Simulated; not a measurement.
# Tl6La2SiRh3Dy, a composed functional +U: a self-consistent calculation at fixed positions

Program: an electronic-structure code (development build), plane waves with its own PAW datasets. The cell is a stack of two films. It was generated, and needn't be a real material.

## Input

Lengths are in Å, energies in eV and positions fractional. Keys for the starting density, mixing and convergence are left out.

```yaml
crystal:
  lattice:
    - [4.580506, 0.121866, 0.004198]
    - [0.121866, 4.556641, 0.082117]
    - [0.013973, 0.273321, 15.052701]
  atoms:
    - { symbol: Tl, position: [0.783255, 0.900511, 0.078997] }
    - { symbol: Tl, position: [0.773912, 0.855641, 0.43942] }
    - { symbol: Tl, position: [0.253013, 0.884379, 0.259265] }
    - { symbol: Tl, position: [0.272568, 0.881959, 0.602624] }
    - { symbol: Tl, position: [0.825287, 0.384363, 0.256534] }
    - { symbol: Tl, position: [0.781013, 0.379771, 0.611797] }
    - { symbol: La, position: [0.297928, 0.379649, 0.095436] }
    - { symbol: La, position: [0.260003, 0.368693, 0.436204] }
    - { symbol: Si, position: [0.432255, 0.625361, 0.930367] }
    - { symbol: Rh, position: [0.405143, 0.675937, 0.797327] }
    - { symbol: Rh, position: [0.947503, 0.637769, 0.93096] }
    - { symbol: Rh, position: [0.440656, 0.154468, 0.924354] }
    - { symbol: Dy, position: [0.935496, 0.130663, 0.796152] }
kpoints:
  mp_grid: { grid: [4, 4, 2], shift: [0.0, 0.5, 0.0] }
magnetization:
  spin_polarized: false
scf:
  occupations: { method: fermi_dirac }
hamiltonian:
  pseudopotentials: { kind: paw }
  xc: { exchange: { slater: 0.33, pbe: 0.67 }, correlation: pbe }
  hubbard:
    projectors: all-electron-ortho-atomic
    sites: [{ species: Dy, l: f, u_eff: 3.58 }]
basis:
  ecutwfc: 420
```

## Result

- Free energy: -110392.9009 eV per cell, -8491.7616 eV per atom (its zero depends on the PAW datasets)
- Energy extrapolated to zero smearing: -110392.7354 eV per cell
- Valence electrons: 175
- k-points at the start of the run: 16
- Spin: not polarised

Electrons near each atom are the smooth valence density's integral over a sphere (radii in Å: Tl 1.40, La 1.40, Si 1.40, Rh 1.40, Dy 1.40). The spheres may overlap, only waves up to 11 Å⁻¹ are summed, and the values aren't ionic charges.

| Atom | Electrons |
|---|---|
| Tl 1 | 11.43 |
| Tl 2 | 11.38 |
| Tl 3 | 11.34 |
| Tl 4 | 11.30 |
| Tl 5 | 11.34 |
| Tl 6 | 11.30 |
| La 7 | 8.35 |
| La 8 | 8.24 |
| Si 9 | 5.04 |
| Rh 10 | 16.38 |
| Rh 11 | 16.41 |
| Rh 12 | 16.44 |
| Dy 13 | 17.89 |

Eigenvalues of the Hubbard occupation matrices (for one spin):

- Dy 13 4f: 0.01 0.01 0.87 0.99 0.99 0.99 1.00

Long-wave Fourier components of the smooth valence density, as its integral over the cell times exp(-iG·r), in electrons:

| h k l | d, Å | Re | Im |
|---|---|---|---|
| 0 0 1 | 15.045 | 21.3 | 20.7 |
| 0 0 2 | 7.523 | -0.42 | 22.3 |
| 0 0 3 | 5.015 | -13.2 | 15.6 |
| 1 0 0 | 4.576 | 7.01 | 1.55 |
| 0 1 0 | 4.550 | 6.19 | 4.95 |
| 0 1 1 | 4.399 | 0.47 | 1.34 |
| 1 0 1 | 4.378 | 0.71 | -2.99 |
| 1 0 -1 | 4.377 | -4.50 | 1.28 |
| 0 1 -1 | 4.312 | -1.17 | -2.44 |
| 0 1 2 | 3.957 | -3.46 | 4.66 |
| 1 0 2 | 3.910 | -2.77 | 5.70 |
| 1 0 -2 | 3.909 | -8.36 | 5.09 |
| 0 1 -2 | 3.832 | 0.49 | 4.54 |
| 0 0 4 | 3.761 | -1.85 | -7.08 |

This state isn't known to be the ground state.
